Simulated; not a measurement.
# Al2O8P2, r2SCAN: a self-consistent calculation at fixed positions

Program: an electronic-structure code (development build), plane waves with its own PAW datasets. The cell is strained, with displaced atoms. It was generated, and needn't be a real material.

## Input

Lengths are in Å, energies in eV and positions fractional. Keys for the starting density, mixing and convergence are left out.

```yaml
crystal:
  lattice:
    - [3.517222, 3.4969, -0.010234]
    - [3.449372, -3.42903, -0.040886]
    - [0.050504, -0.030291, -6.823601]
  atoms:
    - { symbol: Al, position: [0.19841, 0.809471, 0.752531] }
    - { symbol: Al, position: [0.801703, 0.18668, 0.248089] }
    - { symbol: O, position: [0.255443, 0.127804, 0.834118] }
    - { symbol: O, position: [0.755594, 0.876087, 0.34489] }
    - { symbol: O, position: [0.136061, 0.249519, 0.16846] }
    - { symbol: O, position: [0.867963, 0.76547, 0.665123] }
    - { symbol: P, position: [0.296074, 0.296073, 0.992128] }
    - { symbol: P, position: [0.702251, 0.717296, 0.509352] }
    - { symbol: O, position: [0.579719, 0.268678, 0.063927] }
    - { symbol: O, position: [0.41645, 0.71238, 0.555109] }
    - { symbol: O, position: [0.26129, 0.583618, 0.934406] }
    - { symbol: O, position: [0.728989, 0.417715, 0.451211] }
kpoints:
  mp_grid: { grid: [4, 4, 3], shift: [0.0, 0.0, 0.5] }
magnetization:
  spin_polarized: false
scf:
  occupations: { method: fermi_dirac, width: 0.0199 }
  lower_state_search: "off"
hamiltonian:
  pseudopotentials: { kind: paw }
  xc: r2scan
basis:
  ecutwfc: 500
```

## Result

- Free energy: -7157.5279 eV per cell, -596.4607 eV per atom (its zero depends on the PAW datasets)
- Energy extrapolated to zero smearing: -7157.5279 eV per cell
- Valence electrons: 64
- k-points at the start of the run: 26
- Spin: not polarised

Electrons near each atom are the smooth valence density's integral over a sphere (radii in Å: Al 1.40, O 0.95, P 1.39). The spheres may overlap, only waves up to 11 Å⁻¹ are summed, and the values aren't ionic charges.

| Atom | Electrons |
|---|---|
| Al 1 | 4.73 |
| Al 2 | 4.54 |
| O 3 | 6.23 |
| O 4 | 6.26 |
| O 5 | 6.11 |
| O 6 | 6.22 |
| P 7 | 11.87 |
| P 8 | 12.33 |
| O 9 | 6.10 |
| O 10 | 6.11 |
| O 11 | 6.16 |
| O 12 | 6.03 |

Long-wave Fourier components of the smooth valence density, as the integral over the cell of the density times exp(-iG·r), in electrons:

| h k l | d, Å | Re | Im |
|---|---|---|---|
| 0 0 1 | 6.823 | -0.80 | 0.76 |
| 1 0 0 | 4.960 | -4.38 | -0.20 |
| 0 1 0 | 4.863 | -3.82 | -0.17 |
| 1 0 1 | 4.019 | 9.43 | -19.1 |
| 1 0 -1 | 4.004 | -9.26 | -19.0 |
| 0 1 1 | 3.992 | -9.98 | -18.7 |
| 0 1 -1 | 3.929 | 10.1 | -18.1 |
| 1 1 0 | 3.482 | -3.99 | 1.48 |
| 1 -1 0 | 3.462 | 10.2 | 0.32 |
| 0 0 2 | 3.411 | 7.92 | 0.11 |
| 1 1 1 | 3.121 | -0.96 | 8.72 |
| 1 -1 -1 | 3.099 | -5.99 | -1.19 |
| 1 1 -1 | 3.083 | -0.76 | 8.42 |
| 1 -1 1 | 3.076 | 3.89 | -0.73 |

This state isn't known to be the ground state.
